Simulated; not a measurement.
# La2Pd2K2O6, PBE: a self-consistent calculation at fixed positions

Program: an electronic-structure code (development build), plane waves with its own PAW datasets. The cell is strained, with displaced atoms. It was generated, and needn't be a real material.

## Input

Lengths are in Å, energies in eV and positions fractional. Keys for the starting density, mixing and convergence are left out.

```yaml
crystal:
  lattice:
    - [0.047921, 4.089108, -0.030183]
    - [6.712294, -1.963825, 0.005729]
    - [2.02428, 0.078435, -7.202106]
  atoms:
    - { symbol: La, position: [0.658255, 0.299523, 0.922576] }
    - { symbol: La, position: [0.375504, 0.708689, 0.082344] }
    - { symbol: Pd, position: [0.99944, 0.997465, 0.228282] }
    - { symbol: Pd, position: [0.988753, 0.978004, 0.782884] }
    - { symbol: K, position: [0.362091, 0.695702, 0.572423] }
    - { symbol: K, position: [0.659455, 0.28203, 0.444402] }
    - { symbol: O, position: [0.804454, 0.671461, 0.867018] }
    - { symbol: O, position: [0.148757, 0.316154, 0.1297] }
    - { symbol: O, position: [0.491431, 0.981332, 0.796458] }
    - { symbol: O, position: [0.505689, 0.018701, 0.18972] }
    - { symbol: O, position: [0.135883, 0.299196, 0.71358] }
    - { symbol: O, position: [0.828824, 0.707084, 0.278746] }
kpoints:
  mp_grid: { grid: [5, 3, 3], shift: [0.0, 0.0, 0.5] }
magnetization:
  spin_polarized: false
scf:
  occupations: { method: fermi_dirac }
  lower_state_search: "off"
hamiltonian:
  pseudopotentials: { kind: paw }
  xc: pbe
basis:
  ecutwfc: 420
```

## Result

- Free energy: -32934.3194 eV per cell, -2744.5266 eV per atom (its zero depends on the PAW datasets)
- Energy extrapolated to zero smearing: -32934.2891 eV per cell
- Valence electrons: 112
- k-points at the start of the run: 23
- Spin: not polarised

Electrons near each atom are the smooth valence density's integral over a sphere (radii in Å: La 1.40, Pd 1.40, K 1.40, O 0.95). The spheres may overlap, only waves up to 11 Å⁻¹ are summed, and the values aren't ionic charges.

| Atom | Electrons |
|---|---|
| La 1 | 8.26 |
| La 2 | 8.29 |
| Pd 3 | 17.68 |
| Pd 4 | 17.56 |
| K 5 | 7.88 |
| K 6 | 7.87 |
| O 7 | 5.65 |
| O 8 | 5.61 |
| O 9 | 5.68 |
| O 10 | 5.69 |
| O 11 | 5.60 |
| O 12 | 5.69 |

Long-wave Fourier components of the smooth valence density, as its integral over the cell times exp(-iG·r), in electrons:

| h k l | d, Å | Re | Im |
|---|---|---|---|
| 0 0 1 | 7.199 | 16.1 | 0.55 |
| 0 1 0 | 6.482 | 26.4 | 2.13 |
| 0 1 1 | 5.638 | 7.80 | -0.39 |
| 0 1 -1 | 4.274 | 4.57 | 2.14 |
| 1 0 0 | 3.920 | 13.2 | 3.55 |
| 1 -1 0 | 3.878 | 15.4 | 1.91 |
| 0 0 2 | 3.599 | -28.3 | -0.47 |
| 1 0 1 | 3.591 | 4.63 | 0.22 |
| 0 1 2 | 3.587 | -30.2 | -2.02 |
| 1 -1 -1 | 3.514 | 6.37 | 0.29 |
| 1 -1 1 | 3.322 | 3.89 | -1.21 |
| 1 0 -1 | 3.311 | 2.69 | 1.12 |
| 0 2 1 | 3.311 | 1.64 | 1.98 |
| 0 2 0 | 3.241 | 2.43 | 2.75 |

This state isn't known to be the ground state.
